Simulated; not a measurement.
# Mg8Zn8Ag16, LDA: a self-consistent calculation at fixed positions

Program: an electronic-structure code (development build), plane waves with its own PAW datasets. The cell is disordered. It was generated, and needn't be a real material.

## Input

Lengths are in Å, energies in eV and positions fractional. Keys for the starting density, mixing and convergence are left out.

```yaml
crystal:
  lattice:
    - [7.737375, -0.212377, 0.131601]
    - [-0.935051, 9.44283, 1.185407]
    - [-0.65996, 1.400189, 8.185598]
  atoms:
    - { symbol: Mg, position: [0.41963, 0.654067, 0.485321] }
    - { symbol: Mg, position: [0.191661, 0.301449, 0.755689] }
    - { symbol: Mg, position: [0.554004, 0.689202, 0.110414] }
    - { symbol: Mg, position: [0.638604, 0.468089, 0.375054] }
    - { symbol: Mg, position: [0.936313, 0.424672, 0.558722] }
    - { symbol: Mg, position: [0.512711, 0.9225, 0.271079] }
    - { symbol: Mg, position: [0.24948, 0.795701, 0.11839] }
    - { symbol: Mg, position: [0.404775, 0.02623, 0.88853] }
    - { symbol: Zn, position: [0.674642, 0.463237, 0.067976] }
    - { symbol: Zn, position: [0.986511, 0.336936, 0.99643] }
    - { symbol: Zn, position: [0.761769, 0.448278, 0.796162] }
    - { symbol: Zn, position: [0.794539, 0.15957, 0.683399] }
    - { symbol: Zn, position: [0.97488, 0.655419, 0.65918] }
    - { symbol: Zn, position: [0.279238, 0.263389, 0.065457] }
    - { symbol: Zn, position: [0.182352, 0.784831, 0.81501] }
    - { symbol: Zn, position: [0.791198, 0.909466, 0.069369] }
    - { symbol: Ag, position: [0.968002, 0.612053, 0.247356] }
    - { symbol: Ag, position: [0.155408, 0.829549, 0.411761] }
    - { symbol: Ag, position: [0.407485, 0.047315, 0.557174] }
    - { symbol: Ag, position: [0.514259, 0.796631, 0.772791] }
    - { symbol: Ag, position: [0.052649, 0.016835, 0.833437] }
    - { symbol: Ag, position: [0.859797, 0.707696, 0.919256] }
    - { symbol: Ag, position: [0.227648, 0.536481, 0.043248] }
    - { symbol: Ag, position: [0.821466, 0.91484, 0.616795] }
    - { symbol: Ag, position: [0.694998, 0.174688, 0.984043] }
    - { symbol: Ag, position: [0.446804, 0.500853, 0.817181] }
    - { symbol: Ag, position: [0.88606, 0.316135, 0.293979] }
    - { symbol: Ag, position: [0.519589, 0.290887, 0.673249] }
    - { symbol: Ag, position: [0.549013, 0.209919, 0.260381] }
    - { symbol: Ag, position: [0.227411, 0.271294, 0.368175] }
    - { symbol: Ag, position: [0.924627, 0.035881, 0.29261] }
    - { symbol: Ag, position: [0.761904, 0.741639, 0.403658] }
kpoints:
  mp_grid: { grid: [3, 2, 3], shift: [0.5, 0.5, 0.5] }
magnetization:
  spin_polarized: false
scf:
  occupations: { method: fermi_dirac, width: 0.0437 }
  lower_state_search: "off"
hamiltonian:
  pseudopotentials: { kind: paw }
  xc: lda
basis:
  ecutwfc: 420
```

## Result

- Free energy: -160507.8915 eV per cell, -5015.8716 eV per atom (its zero depends on the PAW datasets)
- Energy extrapolated to zero smearing: -160507.8613 eV per cell
- Valence electrons: 480
- k-points at the start of the run: 9
- Spin: not polarised

Electrons near each atom are the smooth valence density's integral over a sphere (radii in Å: Mg 1.40, Zn 1.40, Ag 1.40). The spheres may overlap, only waves up to 11 Å⁻¹ are summed, and the values aren't ionic charges.

| Atom | Electrons |
|---|---|
| Mg 1 | 8.95 |
| Mg 2 | 9.11 |
| Mg 3 | 9.20 |
| Mg 4 | 9.15 |
| Mg 5 | 9.25 |
| Mg 6 | 9.05 |
| Mg 7 | 9.21 |
| Mg 8 | 9.09 |
| Zn 9 | 11.51 |
| Zn 10 | 11.40 |
| Zn 11 | 11.57 |
| Zn 12 | 11.26 |
| Zn 13 | 11.46 |
| Zn 14 | 11.33 |
| Zn 15 | 11.42 |
| Zn 16 | 11.27 |
| Ag 17 | 18.16 |
| Ag 18 | 18.09 |
| Ag 19 | 18.07 |
| Ag 20 | 18.15 |
| Ag 21 | 18.15 |
| Ag 22 | 18.21 |
| Ag 23 | 18.16 |
| Ag 24 | 18.13 |
| Ag 25 | 18.23 |
| Ag 26 | 18.23 |
| Ag 27 | 18.25 |
| Ag 28 | 18.24 |
| Ag 29 | 18.22 |
| Ag 30 | 18.00 |
| Ag 31 | 18.06 |
| Ag 32 | 18.23 |

Long-wave Fourier components of the smooth valence density, as its integral over the cell times exp(-iG·r), in electrons:

| h k l | d, Å | Re | Im |
|---|---|---|---|
| 0 1 0 | 9.082 | -0.57 | 0.09 |
| 0 0 1 | 7.954 | 13.6 | 3.39 |
| 1 0 0 | 7.679 | 7.49 | 36.5 |
| 0 1 1 | 7.090 | -39.5 | 4.69 |
| 1 -1 0 | 6.203 | 1.97 | -23.8 |
| 1 0 -1 | 5.617 | -7.53 | 22.0 |
| 1 1 0 | 5.575 | -0.50 | 23.8 |
| 1 -1 -1 | 5.530 | -10.1 | 7.22 |
| 1 0 1 | 5.437 | 5.77 | -26.0 |
| 0 1 -1 | 5.273 | -15.4 | -12.1 |
| 1 1 1 | 4.938 | 16.3 | 24.2 |
| 0 2 1 | 4.553 | 3.00 | 6.95 |
| 0 2 0 | 4.541 | -38.6 | 13.9 |
| 1 -1 1 | 4.433 | -0.45 | 37.2 |

This state isn't known to be the ground state.
